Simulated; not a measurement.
# Pd4Y2, PBE with spin-orbit coupling: a self-consistent calculation at fixed positions

Program: an electronic-structure code (development build), plane waves with its own PAW datasets. The cell is a known structure type with other elements put in, then strained and with its atoms displaced. It was generated, and needn't be a real material.

## Input

Lengths are in Å, energies in eV and positions fractional. Keys for the starting density, mixing and convergence are left out.

```yaml
crystal:
  lattice:
    - [-0.001911, 3.786501, 3.553137]
    - [3.8246, 0.077782, 3.473443]
    - [3.878133, 3.760341, 0.024249]
  atoms:
    - { symbol: Pd, position: [0.622762, 0.625137, 0.62119], spin: 1, spin_axis: [0.71792, 0.69611, 0.00449] }
    - { symbol: Pd, position: [0.128639, 0.652376, 0.62158], spin: 1, spin_axis: [0.71792, 0.69611, 0.00449] }
    - { symbol: Pd, position: [0.607144, 0.631782, 0.138985], spin: 1, spin_axis: [0.71792, 0.69611, 0.00449] }
    - { symbol: Pd, position: [0.623119, 0.110118, 0.637646], spin: 1, spin_axis: [0.71792, 0.69611, 0.00449] }
    - { symbol: "Y", position: [0.009528, 0.002197, 0.009879] }
    - { symbol: "Y", position: [0.252917, 0.245444, 0.241456] }
kpoints:
  mp_grid: { grid: [4, 4, 4], shift: [0.0, 0.0, 0.0] }
magnetization:
  noncollinear: true
  spin_orbit: true
scf:
  occupations: { method: fermi_dirac, width: 0.1491 }
hamiltonian:
  pseudopotentials: { kind: paw_fr }
  xc: pbe
basis:
  ecutwfc: 420
```

## Result

- Free energy: -35602.1826 eV per cell, -5933.6971 eV per atom (its zero depends on the PAW datasets)
- Energy extrapolated to zero smearing: -35602.0774 eV per cell
- Valence electrons: 94
- k-points at the start of the run: 64
- Spin: spinor wavefunctions, with every site's spin moment under 0.01 μB

Electrons near each atom are the smooth valence density's integral over a sphere (radii in Å: Pd 1.40, Y 1.40). The spheres may overlap, only waves up to 11 Å⁻¹ are summed, and the values aren't ionic charges.

| Atom | Electrons |
|---|---|
| Pd 1 | 17.63 |
| Pd 2 | 17.65 |
| Pd 3 | 17.65 |
| Pd 4 | 17.67 |
| Y 5 | 9.02 |
| Y 6 | 9.04 |

Long-wave Fourier components of the smooth valence density, as its integral over the cell times exp(-iG·r), in electrons:

| h k l | d, Å | Re | Im |
|---|---|---|---|
| 1 0 0 | 4.303 | -14.8 | 11.0 |
| 1 1 1 | 4.296 | -15.6 | -11.9 |
| 0 0 1 | 4.254 | -13.2 | 12.1 |
| 0 1 0 | 4.175 | -9.57 | 15.9 |
| 0 1 1 | 3.852 | -0.15 | -1.02 |
| 1 0 1 | 3.733 | -0.77 | -1.00 |
| 1 1 0 | 3.500 | 2.21 | -0.81 |
| 1 1 2 | 2.700 | 8.95 | -2.06 |
| 1 -1 0 | 2.662 | 8.97 | 0.62 |
| 1 0 -1 | 2.610 | 8.89 | -1.06 |
| 2 1 1 | 2.591 | 8.69 | 2.18 |
| 1 2 1 | 2.571 | 7.91 | -5.85 |
| 0 1 -1 | 2.517 | 8.25 | -4.20 |
| 0 1 2 | 2.307 | 17.1 | 14.2 |

This state isn't known to be the ground state.
